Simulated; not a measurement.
# Te, a composed functional: a self-consistent calculation at fixed positions

Program: an electronic-structure code (development build), plane waves with its own PAW datasets. The system is an isolated atom, molecule or cluster in a periodic box.

## Input

Lengths are in Å, energies in eV and positions fractional. Keys for the starting density, mixing and convergence are left out.

```yaml
crystal:
  lattice:
    - [10.757022, 0.0, 0.0]
    - [0.0, 10.084418, 0.0]
    - [0.0, 0.0, 9.718188]
  atoms:
    - { symbol: Te, position: [0.068574, 0.674908, 0.971189] }
kpoints:
  mp_grid: { grid: [1, 1, 1], shift: [0.0, 0.0, 0.0] }
magnetization:
  spin_polarized: false
scf:
  occupations: { method: cold, width: 0.0577 }
  lower_state_search: "off"
hamiltonian:
  pseudopotentials: { kind: paw }
  xc: { exchange: pbe, correlation: lda }
basis:
  ecutwfc: 420
```

## Result

- Free energy: -7037.0349 eV per cell, -7037.0349 eV per atom (its zero depends on the PAW datasets)
- Energy extrapolated to zero smearing: -7037.0207 eV per cell
- Valence electrons: 16
- k-points at the start of the run: 1
- Spin: not polarised

Electrons near each atom are the smooth valence density's integral over a sphere (radii in Å: Te 1.40). The spheres may overlap, only waves up to 11 Å⁻¹ are summed, and the values aren't ionic charges.

| Atom | Electrons |
|---|---|
| Te 1 | 13.81 |

Long-wave Fourier components of the smooth valence density, as its integral over the cell times exp(-iG·r), in electrons:

| h k l | d, Å | Re | Im |
|---|---|---|---|
| 1 0 0 | 10.757 | 13.8 | -6.34 |
| 0 1 0 | 10.084 | -6.85 | 13.4 |
| 0 0 1 | 9.718 | 14.8 | 2.70 |
| 1 1 0 | 7.357 | -0.59 | 14.3 |
| 1 -1 0 | 7.357 | -11.3 | -8.88 |
| 1 0 1 | 7.211 | 13.8 | -3.53 |
| 1 0 -1 | 7.211 | 11.7 | -8.20 |
| 0 1 1 | 6.998 | -8.61 | 11.3 |
| 0 1 -1 | 6.998 | -4.06 | 13.6 |
| 1 1 1 | 5.866 | -2.98 | 13.2 |
| 1 1 -1 | 5.866 | 1.89 | 13.4 |
| 1 -1 1 | 5.866 | -8.93 | -10.2 |
| 1 -1 -1 | 5.866 | -12.0 | -6.33 |
| 2 0 0 | 5.378 | 8.55 | -9.97 |

This state isn't known to be the ground state.
